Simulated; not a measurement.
# BaNd2CoO5, r2SCAN +U: a self-consistent calculation at fixed positions

Program: an electronic-structure code (development build), plane waves with its own PAW datasets. The cell is a known structure type with other elements put in, then strained and with its atoms displaced. It was generated, and needn't be a real material.

## Input

Lengths are in Å, energies in eV and positions fractional. Keys for the starting density, mixing and convergence are left out.

```yaml
crystal:
  lattice:
    - [-0.119515, 5.868034, 0.024691]
    - [3.670161, -0.076694, -0.050095]
    - [1.852708, 2.871194, -5.882466]
  atoms:
    - { symbol: Ba, position: [0.002689, 0.999407, 0.994437] }
    - { symbol: Nd, position: [0.716255, 0.202063, 0.571295] }
    - { symbol: Nd, position: [0.299393, 0.806432, 0.398237] }
    - { symbol: Co, position: [0.488982, 0.478849, 0.00775] }
    - { symbol: O, position: [0.485295, 0.013707, 0.002679] }
    - { symbol: O, position: [0.116878, 0.331724, 0.298498] }
    - { symbol: O, position: [0.598457, 0.351271, 0.280413] }
    - { symbol: O, position: [0.892282, 0.67946, 0.698119] }
    - { symbol: O, position: [0.39975, 0.643345, 0.714902] }
kpoints:
  mp_grid: { grid: [4, 5, 3], shift: [0.5, 0.0, 0.0] }
magnetization:
  spin_polarized: true
scf:
  occupations: { method: fermi_dirac }
hamiltonian:
  pseudopotentials: { kind: paw }
  xc: r2scan
  hubbard:
    projectors: all-electron-ortho-atomic
    sites:
      - { species: Co, l: d, u_eff: 2.96 }
      - { species: Nd, l: f, u_eff: 4.65 }
      - { species: O, l: p, u_eff: 1.62 }
basis:
  ecutwfc: 500
```

## Result

- Free energy: -28637.4543 eV per cell, -3181.9394 eV per atom (its zero depends on the PAW datasets)
- Energy extrapolated to zero smearing: -28637.4543 eV per cell
- Valence electrons: 85
- k-points at the start of the run: 30
- Spin: collinear
- Total spin moment of the cell: about 9.0 μB

Electrons near each atom are the smooth valence density's integral over a sphere (radii in Å: Ba 1.40, Nd 1.40, Co 1.39, O 0.95). The spheres may overlap, only waves up to 11 Å⁻¹ are summed, and the values aren't ionic charges. The spin moments are the program's own, from other spheres that don't overlap.

| Atom | Electrons | Spin moment, μB |
|---|---|---|
| Ba 1 | 7.35 | 0.00 |
| Nd 2 | 11.62 | 2.87 |
| Nd 3 | 11.66 | 2.89 |
| Co 4 | 17.24 | 2.37 |
| O 5 | 5.94 | 0.08 |
| O 6 | 5.80 | 0.03 |
| O 7 | 5.78 | 0.03 |
| O 8 | 5.73 | 0.02 |
| O 9 | 5.73 | 0.03 |

Long-wave Fourier components of the smooth valence density, as its integral over the cell times exp(-iG·r), in electrons:

| h k l | d, Å | Re | Im |
|---|---|---|---|
| 0 0 1 | 5.868 | 3.64 | -2.41 |
| 1 0 0 | 5.262 | -20.0 | -1.73 |
| 1 0 1 | 5.230 | -21.1 | -0.52 |
| 0 1 1 | 3.527 | -14.2 | -1.30 |
| 0 1 0 | 3.474 | -9.58 | -2.23 |
| 1 0 -1 | 3.266 | -3.58 | -3.87 |
| 1 0 2 | 3.243 | -0.59 | 1.98 |
| 1 -1 0 | 3.168 | 0.16 | -1.42 |
| 1 1 1 | 3.053 | -2.12 | 1.85 |
| 0 0 2 | 2.934 | 10.2 | -0.43 |
| 2 0 1 | 2.932 | 14.7 | 2.03 |
| 1 -1 -1 | 2.820 | 21.3 | -2.67 |
| 1 -1 1 | 2.757 | 19.0 | -1.20 |
| 1 1 2 | 2.729 | 20.3 | 1.89 |

This state isn't known to be the ground state. An open f shell has many self-consistent states, and a run often ends in a higher one.
